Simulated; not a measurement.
# Ag3Ca3As3, a composed functional: a self-consistent calculation at fixed positions

Program: an electronic-structure code (development build), plane waves with its own PAW datasets. The cell is strained, with displaced atoms. It was generated, and needn't be a real material.

## Input

Lengths are in Å, energies in eV and positions fractional. Keys for the starting density, mixing and convergence are left out.

```yaml
crystal:
  lattice:
    - [7.130994, 0.014124, 0.009598]
    - [-3.553265, 6.167238, -0.023473]
    - [0.005689, -0.012781, 4.214199]
  atoms:
    - { symbol: Ag, position: [0.211548, 0.941603, 0.990835] }
    - { symbol: Ag, position: [0.73612, 0.787609, 0.052508] }
    - { symbol: Ag, position: [0.997005, 0.231822, 0.997296] }
    - { symbol: Ca, position: [0.550338, 0.999399, 0.559004] }
    - { symbol: Ca, position: [0.444852, 0.415812, 0.569868] }
    - { symbol: Ca, position: [0.985945, 0.585046, 0.455974] }
    - { symbol: As, position: [0.299659, 0.623817, 0.011607] }
    - { symbol: As, position: [0.685532, 0.331827, 0.04347] }
    - { symbol: As, position: [0.973141, 0.976497, 0.520659] }
kpoints:
  mp_grid: { grid: [2, 2, 3], shift: [0, 0, 0] }
magnetization:
  spin_polarized: false
scf:
  occupations: { method: fermi_dirac }
hamiltonian:
  pseudopotentials: { kind: paw }
  xc: { preset: r2scan0, exx: 0.161 }
basis:
  ecutwfc: 500
```

## Result

The hybrid ran on the mesh above. Its free energy and density were then corrected to a 3×3×4 mesh, by adding the change that an r2SCAN run showed between the two meshes.

- Free energy: -42874.3503 eV per cell, -4763.8167 eV per atom (its zero depends on the PAW datasets)
- Valence electrons: 132
- k-points at the start of the run: 8
- Spin: not polarised

Electrons near each atom are the smooth valence density's integral over a sphere (radii in Å: Ag 1.40, Ca 1.40, As 1.40). The spheres may overlap, only waves up to 11 Å⁻¹ are summed, and the values aren't ionic charges.

| Atom | Electrons |
|---|---|
| Ag 1 | 18.15 |
| Ag 2 | 18.21 |
| Ag 3 | 18.22 |
| Ca 4 | 8.46 |
| Ca 5 | 8.44 |
| Ca 6 | 8.58 |
| As 7 | 14.28 |
| As 8 | 14.28 |
| As 9 | 14.25 |

Long-wave Fourier components of the smooth valence density, as the integral over the cell of the density times exp(-iG·r), in electrons:

| h k l | d, Å | Re | Im |
|---|---|---|---|
| 1 0 0 | 6.186 | 16.1 | 3.11 |
| 0 1 0 | 6.174 | 12.9 | 5.55 |
| 1 -1 0 | 6.165 | 8.36 | 3.34 |
| 0 0 1 | 4.214 | 37.0 | -2.77 |
| 1 1 0 | 3.571 | 20.1 | -6.38 |
| 2 -1 0 | 3.566 | 8.55 | 17.5 |
| 1 -2 0 | 3.559 | 11.7 | -16.0 |
| 0 1 -1 | 3.490 | -6.38 | -4.14 |
| 1 -1 1 | 3.488 | -6.46 | 9.22 |
| 1 0 -1 | 3.484 | -4.97 | -0.33 |
| 1 0 1 | 3.482 | 9.81 | -5.78 |
| 0 1 1 | 3.471 | 2.17 | 5.17 |
| 1 -1 -1 | 3.470 | -4.56 | 6.95 |
| 2 0 0 | 3.093 | -2.42 | -4.59 |

This state isn't known to be the ground state.
